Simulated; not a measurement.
# Lu4Ge4Mn4, a composed functional: a self-consistent calculation at fixed positions

Program: an electronic-structure code (development build), plane waves with its own PAW datasets. The cell is a known structure type with other elements put in, then strained and with its atoms displaced. It was generated, and needn't be a real material.

## Input

Lengths are in Å, energies in eV and positions fractional. Keys for the starting density, mixing and convergence are left out.

```yaml
crystal:
  lattice:
    - [6.662159, 0.01896, -0.005447]
    - [0.011015, 3.864107, -0.002682]
    - [-0.006261, -0.005306, 7.644132]
  atoms:
    - { symbol: Lu, position: [0.032898, 0.193526, 0.677133] }
    - { symbol: Lu, position: [0.471338, 0.788864, 0.178634] }
    - { symbol: Lu, position: [0.517799, 0.281703, 0.843594] }
    - { symbol: Lu, position: [0.978999, 0.764622, 0.296587] }
    - { symbol: Ge, position: [0.276324, 0.261405, 0.35324] }
    - { symbol: Ge, position: [0.247551, 0.757438, 0.86842] }
    - { symbol: Ge, position: [0.763126, 0.209435, 0.129225] }
    - { symbol: Ge, position: [0.724193, 0.722567, 0.617594] }
    - { symbol: Mn, position: [0.126878, 0.236617, 0.054391] }
    - { symbol: Mn, position: [0.359687, 0.700484, 0.568742] }
    - { symbol: Mn, position: [0.653305, 0.176773, 0.443002] }
    - { symbol: Mn, position: [0.854321, 0.755346, 0.93005] }
kpoints:
  mp_grid: { grid: [3, 5, 3], shift: [0.0, 0.0, 0.5] }
magnetization:
  spin_polarized: false
scf:
  occupations: { method: gaussian, width: 0.2497 }
  lower_state_search: "off"
hamiltonian:
  pseudopotentials: { kind: paw }
  xc: { exchange: { rpbe: 0.22, pbe: 0.78 }, correlation: pbesol }
basis:
  ecutwfc: 420
```

## Result

- Free energy: -91823.9186 eV per cell, -7651.9932 eV per atom (its zero depends on the PAW datasets)
- Energy extrapolated to zero smearing: -91823.6609 eV per cell
- Valence electrons: 216
- k-points at the start of the run: 23
- Spin: not polarised

Electrons near each atom are the smooth valence density's integral over a sphere (radii in Å: Lu 1.40, Ge 1.40, Mn 1.40). The spheres may overlap, only waves up to 11 Å⁻¹ are summed, and the values aren't ionic charges.

| Atom | Electrons |
|---|---|
| Lu 1 | 23.06 |
| Lu 2 | 23.23 |
| Lu 3 | 23.20 |
| Lu 4 | 23.14 |
| Ge 5 | 13.41 |
| Ge 6 | 13.54 |
| Ge 7 | 13.57 |
| Ge 8 | 13.47 |
| Mn 9 | 14.77 |
| Mn 10 | 14.65 |
| Mn 11 | 14.76 |
| Mn 12 | 14.67 |

Long-wave Fourier components of the smooth valence density, as its integral over the cell times exp(-iG·r), in electrons:

| h k l | d, Å | Re | Im |
|---|---|---|---|
| 0 0 1 | 7.644 | 6.34 | -2.28 |
| 1 0 0 | 6.662 | -1.72 | -1.51 |
| 1 0 -1 | 5.026 | -4.40 | 0.06 |
| 1 0 1 | 5.018 | -0.91 | -2.16 |
| 0 1 0 | 3.864 | 13.2 | 1.87 |
| 0 0 2 | 3.822 | -17.7 | -1.89 |
| 0 1 -1 | 3.450 | -17.5 | 6.76 |
| 0 1 1 | 3.447 | 17.8 | -10.4 |
| 1 1 0 | 3.351 | 6.97 | 4.19 |
| 1 -1 0 | 3.334 | 9.06 | 6.22 |
| 2 0 0 | 3.331 | 20.1 | 1.40 |
| 1 0 -2 | 3.318 | -13.9 | 12.4 |
| 1 0 2 | 3.313 | 0.78 | 0.28 |
| 1 1 -1 | 3.071 | -7.69 | -11.7 |

This state isn't known to be the ground state.
